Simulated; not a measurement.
# Fe2Se4, RPBE with spin-orbit coupling: a self-consistent calculation at fixed positions

Program: an electronic-structure code (development build), plane waves with its own PAW datasets. The cell is strained, with displaced atoms. It was generated, and needn't be a real material.

## Input

Lengths are in Å, energies in eV and positions fractional. Keys for the starting density, mixing and convergence are left out.

```yaml
crystal:
  lattice:
    - [4.831784, 0.014015, 0.012816]
    - [0.016882, 5.764714, -0.003145]
    - [0.009567, -0.001949, 3.561695]
  atoms:
    - { symbol: Fe, position: [0.017397, 0.969397, 0.97624], spin: 4, spin_axis: [0.00269, -0.00055, 1.0] }
    - { symbol: Fe, position: [0.524121, 0.518602, 0.465338], spin: 4, spin_axis: [0.00269, -0.00055, 1.0] }
    - { symbol: Se, position: [0.174064, 0.375173, 0.919177] }
    - { symbol: Se, position: [0.80575, 0.578059, 0.00997] }
    - { symbol: Se, position: [0.707786, 0.076256, 0.540756] }
    - { symbol: Se, position: [0.307311, 0.875601, 0.456308] }
kpoints:
  mp_grid: { grid: [4, 3, 5], shift: [0.5, 0.5, 0.5] }
magnetization:
  noncollinear: true
  spin_orbit: true
scf:
  occupations: { method: fermi_dirac }
hamiltonian:
  pseudopotentials: { kind: paw_fr }
  xc: rpbe
basis:
  ecutwfc: 420
```

## Result

- Free energy: -30871.2716 eV per cell, -5145.2119 eV per atom (its zero depends on the PAW datasets)
- Energy extrapolated to zero smearing: -30871.2507 eV per cell
- Valence electrons: 96
- k-points at the start of the run: 60
- Spin: spinor wavefunctions, with every site's spin moment under 0.01 μB

Electrons near each atom are the smooth valence density's integral over a sphere (radii in Å: Fe 1.40, Se 1.40). The spheres may overlap, only waves up to 11 Å⁻¹ are summed, and the values aren't ionic charges.

| Atom | Electrons |
|---|---|
| Fe 1 | 16.18 |
| Fe 2 | 16.14 |
| Se 3 | 15.31 |
| Se 4 | 15.56 |
| Se 5 | 15.25 |
| Se 6 | 15.40 |

Long-wave Fourier components of the smooth valence density, as its integral over the cell times exp(-iG·r), in electrons:

| h k l | d, Å | Re | Im |
|---|---|---|---|
| 0 1 0 | 5.765 | -0.05 | 4.58 |
| 1 0 0 | 4.832 | 2.62 | 1.67 |
| 1 1 0 | 3.714 | 11.9 | -5.96 |
| 1 -1 0 | 3.692 | 11.0 | -0.76 |
| 0 0 1 | 3.562 | -0.55 | 3.98 |
| 0 1 -1 | 3.031 | -18.0 | -4.66 |
| 0 1 1 | 3.029 | -3.35 | -1.89 |
| 0 2 0 | 2.882 | 33.3 | 5.26 |
| 1 0 1 | 2.874 | 36.3 | 4.96 |
| 1 0 -1 | 2.860 | 35.3 | -8.04 |
| 1 1 1 | 2.575 | -28.1 | -6.15 |
| 1 -1 1 | 2.570 | 10.8 | -5.95 |
| 1 1 -1 | 2.566 | -13.2 | 4.27 |
| 1 -1 -1 | 2.557 | 25.9 | -8.50 |

This state isn't known to be the ground state.
